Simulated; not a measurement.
# S8Y4K2Cu2, PBE: a self-consistent calculation at fixed positions

Program: an electronic-structure code (development build), plane waves with its own PAW datasets. The cell is strained, with displaced atoms. It was generated, and needn't be a real material.

## Input

Lengths are in Å, energies in eV and positions fractional. Keys for the starting density, mixing and convergence are left out.

```yaml
crystal:
  lattice:
    - [3.947443, -0.000846, -0.0006]
    - [1.975152, -6.676307, -0.000193]
    - [0.002079, 0.000219, -13.672531]
  atoms:
    - { symbol: S, position: [0.304565, 0.469934, 0.393512] }
    - { symbol: S, position: [0.678181, 0.530472, 0.881237] }
    - { symbol: S, position: [0.735863, 0.542749, 0.610419] }
    - { symbol: S, position: [0.257685, 0.476485, 0.108354] }
    - { symbol: "Y", position: [0.405586, 0.25887, 0.940454] }
    - { symbol: "Y", position: [0.562746, 0.729587, 0.437425] }
    - { symbol: "Y", position: [0.641689, 0.747238, 0.065746] }
    - { symbol: "Y", position: [0.364078, 0.255552, 0.562035] }
    - { symbol: S, position: [0.011296, 0.028197, 0.999599] }
    - { symbol: S, position: [0.019578, 0.004894, 0.507986] }
    - { symbol: K, position: [0.127331, 0.820691, 0.745993] }
    - { symbol: K, position: [0.878926, 0.230189, 0.249001] }
    - { symbol: S, position: [0.455962, 0.127197, 0.750102] }
    - { symbol: S, position: [0.607227, 0.84359, 0.266734] }
    - { symbol: Cu, position: [0.880013, 0.320842, 0.750131] }
    - { symbol: Cu, position: [0.181197, 0.660059, 0.254065] }
kpoints:
  mp_grid: { grid: [5, 3, 2], shift: [0.5, 0.5, 0.0] }
magnetization:
  spin_polarized: false
scf:
  occupations: { method: fermi_dirac }
  lower_state_search: "off"
hamiltonian:
  pseudopotentials: { kind: paw }
  xc: pbe
basis:
  ecutwfc: 420
```

## Result

- Free energy: -38962.4752 eV per cell, -2435.1547 eV per atom (its zero depends on the PAW datasets)
- Energy extrapolated to zero smearing: -38962.4724 eV per cell
- Valence electrons: 148
- k-points at the start of the run: 16
- Spin: not polarised

Electrons near each atom are the smooth valence density's integral over a sphere (radii in Å: S 1.32, Y 1.40, K 1.40, Cu 1.40). The spheres may overlap, only waves up to 11 Å⁻¹ are summed, and the values aren't ionic charges.

| Atom | Electrons |
|---|---|
| S 1 | 5.55 |
| S 2 | 5.42 |
| S 3 | 5.40 |
| S 4 | 5.46 |
| Y 5 | 8.94 |
| Y 6 | 9.07 |
| Y 7 | 8.76 |
| Y 8 | 8.86 |
| S 9 | 5.43 |
| S 10 | 5.43 |
| K 11 | 7.89 |
| K 12 | 7.84 |
| S 13 | 5.49 |
| S 14 | 5.52 |
| Cu 15 | 18.69 |
| Cu 16 | 18.80 |

Long-wave Fourier components of the smooth valence density, as the integral over the cell of the density times exp(-iG·r), in electrons:

| h k l | d, Å | Re | Im |
|---|---|---|---|
| 0 0 1 | 13.672 | -1.54 | 0.39 |
| 0 0 2 | 6.836 | -21.8 | 0.69 |
| 0 1 0 | 6.676 | -18.7 | -1.62 |
| 0 1 -1 | 5.999 | -34.4 | -7.10 |
| 0 1 1 | 5.999 | 35.6 | 3.01 |
| 0 1 -2 | 4.776 | 12.0 | 0.99 |
| 0 1 2 | 4.776 | 10.6 | -1.67 |
| 0 0 3 | 4.558 | 2.19 | -0.51 |
| 1 1 0 | 3.786 | 10.2 | -4.82 |
| 1 0 0 | 3.785 | 4.52 | -4.37 |
| 0 1 -3 | 3.764 | 1.27 | 3.98 |
| 0 1 3 | 3.764 | 0.71 | -1.29 |
| 1 1 1 | 3.649 | 19.8 | 0.09 |
| 1 1 -1 | 3.648 | -22.2 | 5.15 |

This state isn't known to be the ground state.
